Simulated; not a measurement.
# Pb6Ho, r2SCAN: a self-consistent calculation at fixed positions

Program: an electronic-structure code (development build), plane waves with its own PAW datasets. The cell is a crystal's, with a point defect. It was generated, and needn't be a real material.

## Input

Lengths are in Å, energies in eV and positions fractional. Keys for the starting density, mixing and convergence are left out.

```yaml
crystal:
  lattice:
    - [8.920518, -0.191214, -0.01135]
    - [-0.095607, 4.723166, -0.050247]
    - [-0.005675, -0.050247, 4.69988]
  atoms:
    - { symbol: Pb, position: [0.984758, 0.467432, 0.511848] }
    - { symbol: Pb, position: [0.500045, 0.498162, 0.463661] }
    - { symbol: Pb, position: [0.235446, 0.994212, 0.50984] }
    - { symbol: Pb, position: [0.756186, 0.017791, 0.484775] }
    - { symbol: Pb, position: [0.275121, 0.496776, 0.970286] }
    - { symbol: Pb, position: [0.769756, 0.470393, 0.016832] }
    - { symbol: Ho, position: [0.005241, 0.012007, 0.013692] }
kpoints:
  mp_grid: { grid: [2, 4, 4], shift: [0.5, 0.0, 0.0] }
magnetization:
  spin_polarized: false
scf:
  occupations: { method: fermi_dirac }
  lower_state_search: standard
hamiltonian:
  pseudopotentials: { kind: paw }
  xc: r2scan
basis:
  ecutwfc: 500
```

## Result

- Free energy: -82853.0507 eV per cell, -11836.1501 eV per atom (its zero depends on the PAW datasets)
- Energy extrapolated to zero smearing: -82852.8286 eV per cell
- Valence electrons: 105
- k-points at the start of the run: 16
- Spin: not polarised

Electrons near each atom are the smooth valence density's integral over a sphere (radii in Å: Pb 1.40, Ho 1.40). The spheres may overlap, only waves up to 11 Å⁻¹ are summed, and the values aren't ionic charges.

| Atom | Electrons |
|---|---|
| Pb 1 | 12.23 |
| Pb 2 | 12.03 |
| Pb 3 | 12.13 |
| Pb 4 | 12.14 |
| Pb 5 | 12.08 |
| Pb 6 | 12.17 |
| Ho 7 | 19.03 |

Long-wave Fourier components of the smooth valence density, as its integral over the cell times exp(-iG·r), in electrons:

| h k l | d, Å | Re | Im |
|---|---|---|---|
| 1 0 0 | 8.915 | 20.9 | 0.68 |
| 0 1 0 | 4.719 | -3.69 | -6.52 |
| 0 0 1 | 4.699 | -3.90 | -2.57 |
| 2 0 0 | 4.457 | -2.97 | 5.45 |
| 1 -1 0 | 4.245 | 14.9 | 2.00 |
| 1 0 -1 | 4.162 | 10.1 | -2.43 |
| 1 0 1 | 4.152 | 18.6 | -0.15 |
| 1 1 0 | 4.101 | 21.0 | -4.66 |
| 0 1 -1 | 3.366 | -2.03 | 0.53 |
| 2 -1 0 | 3.310 | -3.25 | -7.29 |
| 0 1 1 | 3.295 | -2.37 | -1.33 |
| 2 0 -1 | 3.239 | -0.79 | 5.59 |
| 2 0 1 | 3.229 | -1.33 | 0.07 |
| 1 -1 1 | 3.178 | 12.2 | -2.97 |

This state isn't known to be the ground state.
